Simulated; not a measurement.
# Os2P4, PBEsol +U with spin-orbit coupling: a self-consistent calculation at fixed positions

Program: an electronic-structure code (development build), plane waves with its own PAW datasets. The cell matches entry 9009916 of the Crystallography Open Database, at 0.974 times its volume per atom.

## Input

Lengths are in Å, energies in eV and positions fractional. Keys for the starting density, mixing and convergence are left out.

```yaml
crystal:
  lattice:
    - [5.056035, 0.0, 0.0]
    - [0.0, 5.849943, 0.0]
    - [0.0, 0.0, 2.892462]
  atoms:
    - { symbol: Os, position: [0.0, 0.0, 0.0], spin: 2, spin_axis: [0.0, 0.0, 1.0] }
    - { symbol: Os, position: [0.5, 0.5, 0.5], spin: 2, spin_axis: [0.0, 0.0, 1.0] }
    - { symbol: P, position: [0.1634, 0.3723, 0.0] }
    - { symbol: P, position: [0.8366, 0.6277, 0.0] }
    - { symbol: P, position: [0.6634, 0.1277, 0.5] }
    - { symbol: P, position: [0.3366, 0.8723, 0.5] }
kpoints:
  mp_grid: { grid: [4, 3, 6], shift: [0.5, 0.5, 0.0] }
magnetization:
  noncollinear: true
  spin_orbit: true
scf:
  occupations: { method: cold, width: 0.0369 }
hamiltonian:
  pseudopotentials: { kind: paw_fr }
  xc: pbesol
  hubbard:
    projectors: all-electron-ortho-atomic
    sites: [{ species: Os, l: d, u_eff: 0.94 }]
basis:
  ecutwfc: 420
```

## Result

- Free energy: -25521.4145 eV per cell, -4253.5691 eV per atom (its zero depends on the PAW datasets)
- Energy extrapolated to zero smearing: -25521.4145 eV per cell
- Valence electrons: 52
- k-points at the start of the run: 16
- Spin: spinor wavefunctions, with every site's spin moment under 0.01 μB

Electrons near each atom are the smooth valence density's integral over a sphere (radii in Å: Os 1.40, P 1.39). The spheres may overlap, only waves up to 11 Å⁻¹ are summed, and the values aren't ionic charges.

| Atom | Electrons |
|---|---|
| Os 1 | 15.48 |
| Os 2 | 15.48 |
| P 3 | 5.14 |
| P 4 | 5.14 |
| P 5 | 5.14 |
| P 6 | 5.14 |

Eigenvalues of the Hubbard occupation matrices (spin and orbital together):

- Os 1 5d: 0.57 0.57 0.63 0.63 0.67 0.67 0.85 0.85 0.87 0.87
- Os 2 5d: 0.57 0.57 0.63 0.63 0.67 0.67 0.85 0.85 0.87 0.87

Long-wave Fourier components of the smooth valence density, as its integral over the cell times exp(-iG·r), in electrons:

| h k l | d, Å | Re | Im |
|---|---|---|---|
| 1 1 0 | 3.825 | 18.6 | 0.00 |
| 1 -1 0 | 3.825 | 18.6 | 0.00 |
| 0 2 0 | 2.925 | 17.4 | 0.00 |
| 0 1 1 | 2.593 | 12.1 | 0.00 |
| 0 1 -1 | 2.593 | 12.1 | 0.00 |
| 1 2 0 | 2.532 | 3.58 | 0.00 |
| 1 -2 0 | 2.532 | -3.58 | 0.00 |
| 2 0 0 | 2.528 | 12.7 | 0.00 |
| 1 0 1 | 2.511 | 17.2 | 0.00 |
| 1 0 -1 | 2.511 | 17.2 | 0.00 |
| 2 1 0 | 2.321 | -2.04 | 0.00 |
| 2 -1 0 | 2.321 | 2.04 | 0.00 |
| 1 1 1 | 2.307 | -1.90 | 0.00 |
| 1 1 -1 | 2.307 | -1.90 | 0.00 |

This state isn't known to be the ground state.
